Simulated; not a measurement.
# Se8Al4Li3, r2SCAN: a self-consistent calculation at fixed positions

Program: an electronic-structure code (development build), plane waves with its own PAW datasets. The cell is a crystal's, with a point defect. It was generated, and needn't be a real material.

## Input

Lengths are in Å, energies in eV and positions fractional. Keys for the starting density, mixing and convergence are left out.

```yaml
crystal:
  lattice:
    - [6.907008, 0.023222, 0.027317]
    - [0.028133, 8.298415, -0.119338]
    - [0.026119, -0.094185, 6.552637]
  atoms:
    - { symbol: Se, position: [0.084726, 0.090448, 0.643265] }
    - { symbol: Se, position: [0.910362, 0.873278, 0.149114] }
    - { symbol: Se, position: [0.43913, 0.630662, 0.148218] }
    - { symbol: Se, position: [0.544043, 0.395154, 0.627195] }
    - { symbol: Se, position: [0.423042, 0.125037, 0.128801] }
    - { symbol: Se, position: [0.603976, 0.855254, 0.634233] }
    - { symbol: Se, position: [0.110229, 0.644278, 0.624444] }
    - { symbol: Se, position: [0.917771, 0.351323, 0.155761] }
    - { symbol: Al, position: [0.063897, 0.128441, 0.983982] }
    - { symbol: Al, position: [0.928625, 0.878447, 0.498929] }
    - { symbol: Al, position: [0.429136, 0.652756, 0.498403] }
    - { symbol: Al, position: [0.566327, 0.388975, 0.015705] }
    - { symbol: Li, position: [0.063428, 0.619037, 0.993872] }
    - { symbol: Li, position: [0.925833, 0.39018, 0.52805] }
    - { symbol: Li, position: [0.5844, 0.871221, 0.986571] }
kpoints:
  mp_grid: { grid: [3, 2, 3], shift: [0.0, 0.5, 0.0] }
magnetization:
  spin_polarized: false
scf:
  occupations: { method: gaussian, width: 0.0432 }
  lower_state_search: "off"
hamiltonian:
  pseudopotentials: { kind: paw }
  xc: r2scan
total_charge: 1
basis:
  ecutwfc: 500
```

## Result

- Free energy: -46620.5366 eV per cell, -3108.0358 eV per atom (its zero depends on the PAW datasets)
- Energy extrapolated to zero smearing: -46620.5302 eV per cell
- Valence electrons: 148
- k-points at the start of the run: 9
- Spin: not polarised

Electrons near each atom are the smooth valence density's integral over a sphere (radii in Å: Se 1.40, Al 1.40, Li 1.40). The spheres may overlap, only waves up to 11 Å⁻¹ are summed, and the values aren't ionic charges.

| Atom | Electrons |
|---|---|
| Se 1 | 15.19 |
| Se 2 | 15.12 |
| Se 3 | 15.22 |
| Se 4 | 14.93 |
| Se 5 | 14.86 |
| Se 6 | 15.16 |
| Se 7 | 15.17 |
| Se 8 | 15.08 |
| Al 9 | 2.09 |
| Al 10 | 2.34 |
| Al 11 | 2.43 |
| Al 12 | 1.94 |
| Li 13 | 2.66 |
| Li 14 | 2.63 |
| Li 15 | 2.95 |

Long-wave Fourier components of the smooth valence density, as its integral over the cell times exp(-iG·r), in electrons:

| h k l | d, Å | Re | Im |
|---|---|---|---|
| 0 1 0 | 8.296 | 0.74 | 7.91 |
| 1 0 0 | 6.907 | -0.81 | 0.37 |
| 0 0 1 | 6.550 | -1.24 | -2.38 |
| 1 1 0 | 5.326 | 6.67 | 0.26 |
| 1 -1 0 | 5.290 | 9.07 | 4.79 |
| 0 1 -1 | 5.215 | 8.49 | -6.43 |
| 0 1 1 | 5.071 | 0.28 | -3.92 |
| 1 0 1 | 4.772 | 2.74 | 1.70 |
| 1 0 -1 | 4.734 | -8.04 | 2.96 |
| 1 -1 1 | 4.166 | -1.73 | 4.67 |
| 1 1 -1 | 4.157 | -4.07 | -3.75 |
| 0 2 0 | 4.148 | -2.35 | 2.26 |
| 1 1 1 | 4.108 | -9.30 | 0.88 |
| 1 -1 -1 | 4.067 | -5.34 | -5.03 |

This state isn't known to be the ground state.
